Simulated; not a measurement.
# Hf2Ru2, a composed functional: a self-consistent calculation at fixed positions

Program: an electronic-structure code (development build), plane waves with its own PAW datasets. The cell is a known structure type with other elements put in, at an estimated volume. It was generated, and needn't be a real material.

## Input

Lengths are in Å, energies in eV and positions fractional. Keys for the starting density, mixing and convergence are left out.

```yaml
crystal:
  lattice:
    - [3.963449, 0.0, 0.0]
    - [1.981724, -4.895191, 0.0]
    - [0.0, 0.0, -3.575617]
  atoms:
    - { symbol: Hf, position: [0.1401, 0.7198, 0.75] }
    - { symbol: Hf, position: [0.8599, 0.2802, 0.25] }
    - { symbol: Ru, position: [0.4326, 0.1348, 0.75] }
    - { symbol: Ru, position: [0.5674, 0.8652, 0.25] }
kpoints:
  mp_grid: { grid: [5, 4, 5], shift: [0.0, 0.5, 0.0] }
magnetization:
  spin_polarized: false
scf:
  occupations: { method: cold, width: 0.2348 }
  lower_state_search: "off"
hamiltonian:
  pseudopotentials: { kind: paw }
  xc:
    exchange: { pbe: { weight: 1.0, kappa: 1.193, mu: 0.1871 } }
    correlation: pbe
basis:
  ecutwfc: 420
```

## Result

- Free energy: -43081.9352 eV per cell, -10770.4838 eV per atom (its zero depends on the PAW datasets)
- Energy extrapolated to zero smearing: -43081.9372 eV per cell
- Valence electrons: 84
- k-points at the start of the run: 30
- Spin: not polarised

Electrons near each atom are the smooth valence density's integral over a sphere (radii in Å: Hf 1.40, Ru 1.40). The spheres may overlap, only waves up to 11 Å⁻¹ are summed, and the values aren't ionic charges.

| Atom | Electrons |
|---|---|
| Hf 1 | 24.10 |
| Hf 2 | 24.10 |
| Ru 3 | 15.98 |
| Ru 4 | 15.98 |

Long-wave Fourier components of the smooth valence density, as the integral over the cell of the density times exp(-iG·r), in electrons:

| h k l | d, Å | Re | Im |
|---|---|---|---|
| 0 1 0 | 4.895 | 9.04 | 0.00 |
| 1 0 0 | 3.674 | 4.24 | 0.00 |
| 1 1 0 | 3.674 | 4.24 | 0.00 |
| 0 1 1 | 2.887 | -19.2 | 0.00 |
| 0 1 -1 | 2.887 | 19.2 | 0.00 |
| 1 1 1 | 2.562 | -30.6 | 0.00 |
| 1 1 -1 | 2.562 | 30.6 | 0.00 |
| 1 0 1 | 2.562 | 30.6 | 0.00 |
| 1 0 -1 | 2.562 | -30.6 | 0.00 |
| 1 2 0 | 2.519 | -31.5 | 0.00 |
| 1 -1 0 | 2.519 | -31.5 | 0.00 |
| 0 2 0 | 2.448 | -29.5 | 0.00 |
| 1 2 1 | 2.059 | -23.5 | 0.00 |
| 1 2 -1 | 2.059 | 23.5 | 0.00 |

This state isn't known to be the ground state.
